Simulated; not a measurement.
# La2Au2Ge2, PBE: a self-consistent calculation at fixed positions

Program: an electronic-structure code (development build), plane waves with its own PAW datasets. The cell is strained, with displaced atoms. It was generated, and needn't be a real material.

## Input

Lengths are in Å, energies in eV and positions fractional. Keys for the starting density, mixing and convergence are left out.

```yaml
crystal:
  lattice:
    - [4.520186, -0.007241, -0.007297]
    - [-2.266364, 3.940562, 0.010103]
    - [-0.013345, 0.013631, 8.293145]
  atoms:
    - { symbol: La, position: [0.029854, 0.020133, 0.001976] }
    - { symbol: La, position: [0.97679, 0.963561, 0.505871] }
    - { symbol: Au, position: [0.267421, 0.609633, 0.24249] }
    - { symbol: Au, position: [0.682005, 0.349615, 0.758519] }
    - { symbol: Ge, position: [0.337635, 0.654426, 0.779646] }
    - { symbol: Ge, position: [0.674495, 0.353548, 0.261958] }
kpoints:
  mp_grid: { grid: [5, 5, 2], shift: [0.0, 0.5, 0.5] }
magnetization:
  spin_polarized: false
scf:
  occupations: { method: fermi_dirac }
  lower_state_search: "off"
hamiltonian:
  pseudopotentials: { kind: paw }
  xc: pbe
basis:
  ecutwfc: 420
```

## Result

- Free energy: -47393.6068 eV per cell, -7898.9345 eV per atom (its zero depends on the PAW datasets)
- Energy extrapolated to zero smearing: -47393.5704 eV per cell
- Valence electrons: 88
- k-points at the start of the run: 25
- Spin: not polarised

Electrons near each atom are the smooth valence density's integral over a sphere (radii in Å: La 1.40, Au 1.40, Ge 1.40). The spheres may overlap, only waves up to 11 Å⁻¹ are summed, and the values aren't ionic charges.

| Atom | Electrons |
|---|---|
| La 1 | 8.17 |
| La 2 | 8.11 |
| Au 3 | 18.00 |
| Au 4 | 17.96 |
| Ge 5 | 13.04 |
| Ge 6 | 13.13 |

Long-wave Fourier components of the smooth valence density, as the integral over the cell of the density times exp(-iG·r), in electrons:

| h k l | d, Å | Re | Im |
|---|---|---|---|
| 0 0 1 | 8.293 | 3.27 | 0.03 |
| 0 0 2 | 4.146 | -38.4 | 5.41 |
| 0 1 0 | 3.937 | -20.9 | -1.59 |
| 1 -1 0 | 3.925 | -12.6 | -1.19 |
| 1 0 0 | 3.915 | -6.93 | -1.02 |
| 0 1 1 | 3.561 | 0.76 | 3.42 |
| 1 -1 -1 | 3.554 | -4.77 | 1.43 |
| 0 1 -1 | 3.552 | -3.58 | -2.81 |
| 1 -1 1 | 3.542 | 2.51 | 3.72 |
| 1 0 -1 | 3.542 | 6.05 | 0.46 |
| 1 0 1 | 3.539 | -8.12 | -8.66 |
| 0 1 2 | 2.860 | 32.8 | -0.58 |
| 1 -1 -2 | 2.857 | 26.3 | 2.60 |
| 0 1 -2 | 2.850 | 32.7 | 5.52 |

This state isn't known to be the ground state.
